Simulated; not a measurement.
# Ge2Hf2Te2, HSE06: a self-consistent calculation at fixed positions

Program: an electronic-structure code (development build), plane waves with its own PAW datasets. The cell is a crystal's, with a point defect. It was generated, and needn't be a real material.

## Input

Lengths are in Å, energies in eV and positions fractional. Keys for the starting density, mixing and convergence are left out.

```yaml
crystal:
  lattice:
    - [3.768798, 0.020815, 0.009909]
    - [0.020815, 3.795141, 0.032055]
    - [0.021765, 0.070405, 8.532159]
  atoms:
    - { symbol: Ge, position: [0.999739, 0.50074, 0.243198] }
    - { symbol: Hf, position: [0.499424, 0.009985, 0.767003] }
    - { symbol: Te, position: [0.006347, 0.503577, 0.620415] }
    - { symbol: Te, position: [0.504531, 0.982843, 0.384] }
    - { symbol: Ge, position: [0.003168, 0.001403, 0.994158] }
    - { symbol: Hf, position: [0.520487, 0.491146, 0.000823] }
kpoints:
  mp_grid: { grid: [3, 3, 1], shift: [0, 0, 0] }
magnetization:
  spin_polarized: false
scf:
  occupations: { method: fermi_dirac }
hamiltonian:
  pseudopotentials: { kind: paw }
  xc: hse06
basis:
  ecutwfc: 420
```

## Result

The hybrid ran on the mesh above. Its free energy and density were then corrected to a 5×5×2 mesh, by adding the change that a PBE run showed between the two meshes.

- Free energy: -54003.5526 eV per cell, -9000.5921 eV per atom (its zero depends on the PAW datasets)
- Valence electrons: 112
- k-points at the start of the run: 5
- Spin: not polarised

Electrons near each atom are the smooth valence density's integral over a sphere (radii in Å: Ge 1.40, Hf 1.40, Te 1.40). The spheres may overlap, only waves up to 11 Å⁻¹ are summed, and the values aren't ionic charges.

| Atom | Electrons |
|---|---|
| Ge 1 | 12.89 |
| Hf 2 | 24.21 |
| Te 3 | 14.23 |
| Te 4 | 14.07 |
| Ge 5 | 13.46 |
| Hf 6 | 24.28 |

Long-wave Fourier components of the smooth valence density, as the integral over the cell of the density times exp(-iG·r), in electrons:

| h k l | d, Å | Re | Im |
|---|---|---|---|
| 0 0 1 | 8.531 | 19.1 | 11.8 |
| 0 0 2 | 4.266 | 2.62 | 4.17 |
| 0 1 0 | 3.795 | -0.04 | -0.96 |
| 1 0 0 | 3.769 | -17.7 | 2.16 |
| 0 1 1 | 3.489 | -5.17 | 13.2 |
| 1 0 1 | 3.454 | -9.12 | -12.2 |
| 0 1 -1 | 3.446 | -8.76 | -17.7 |
| 1 0 -1 | 3.441 | -10.3 | 16.8 |
| 0 1 2 | 2.859 | -14.4 | 23.2 |
| 0 0 3 | 2.844 | 30.5 | -6.17 |
| 1 0 2 | 2.831 | -1.15 | -19.3 |
| 1 0 -2 | 2.817 | -0.07 | 23.2 |
| 0 1 -2 | 2.812 | -13.1 | -22.7 |
| 1 1 0 | 2.689 | -16.8 | -0.60 |

This state isn't known to be the ground state.
